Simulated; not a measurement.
# Ge2Ag2La2, a composed functional: a self-consistent calculation at fixed positions

Program: an electronic-structure code (development build), plane waves with its own PAW datasets. The cell is a known structure type with other elements put in, then strained and with its atoms displaced. It was generated, and needn't be a real material.

## Input

Lengths are in Å, energies in eV and positions fractional. Keys for the starting density, mixing and convergence are left out.

```yaml
crystal:
  lattice:
    - [2.299184, 4.005195, -0.008054]
    - [-2.274045, 3.990681, 0.00387]
    - [-0.020655, -0.004185, 7.943648]
  atoms:
    - { symbol: Ge, position: [0.344402, 0.306323, 0.447851] }
    - { symbol: Ge, position: [0.675132, 0.647111, 0.960999] }
    - { symbol: Ag, position: [0.317944, 0.352663, 0.014184] }
    - { symbol: Ag, position: [0.687551, 0.645936, 0.498161] }
    - { symbol: La, position: [0.984182, 0.015459, 0.232984] }
    - { symbol: La, position: [0.010316, 0.99822, 0.764578] }
kpoints:
  mp_grid: { grid: [5, 5, 3], shift: [0.5, 0.0, 0.5] }
magnetization:
  spin_polarized: false
scf:
  occupations: { method: fermi_dirac }
  lower_state_search: "off"
hamiltonian:
  pseudopotentials: { kind: paw }
  xc: { exchange: { slater: 0.14, rpw86: 0.86 }, correlation: pbesol }
basis:
  ecutwfc: 420
```

## Result

- Free energy: -36406.0901 eV per cell, -6067.6817 eV per atom (its zero depends on the PAW datasets)
- Energy extrapolated to zero smearing: -36406.0725 eV per cell
- Valence electrons: 88
- k-points at the start of the run: 38
- Spin: not polarised

Electrons near each atom are the smooth valence density's integral over a sphere (radii in Å: Ge 1.40, Ag 1.40, La 1.40). The spheres may overlap, only waves up to 11 Å⁻¹ are summed, and the values aren't ionic charges.

| Atom | Electrons |
|---|---|
| Ge 1 | 12.94 |
| Ge 2 | 13.04 |
| Ag 3 | 18.22 |
| Ag 4 | 18.16 |
| La 5 | 8.20 |
| La 6 | 8.21 |

Long-wave Fourier components of the smooth valence density, as the integral over the cell of the density times exp(-iG·r), in electrons:

| h k l | d, Å | Re | Im |
|---|---|---|---|
| 0 0 1 | 7.944 | 2.05 | -2.84 |
| 1 1 0 | 3.998 | -14.3 | -1.13 |
| 1 0 0 | 3.981 | -11.5 | 1.14 |
| 0 0 2 | 3.972 | 36.7 | 9.67 |
| 0 1 0 | 3.959 | -16.9 | -2.14 |
| 1 1 -1 | 3.573 | -3.71 | 5.48 |
| 1 1 1 | 3.570 | 9.15 | 8.57 |
| 1 0 -1 | 3.566 | 6.90 | -9.55 |
| 1 0 1 | 3.552 | -3.82 | -6.85 |
| 0 1 1 | 3.549 | -8.33 | -4.23 |
| 0 1 -1 | 3.538 | 5.18 | -5.17 |
| 1 1 -2 | 2.819 | -28.1 | 3.25 |
| 1 0 -2 | 2.819 | -23.0 | 5.97 |
| 1 1 2 | 2.816 | -25.0 | -5.73 |

This state isn't known to be the ground state.
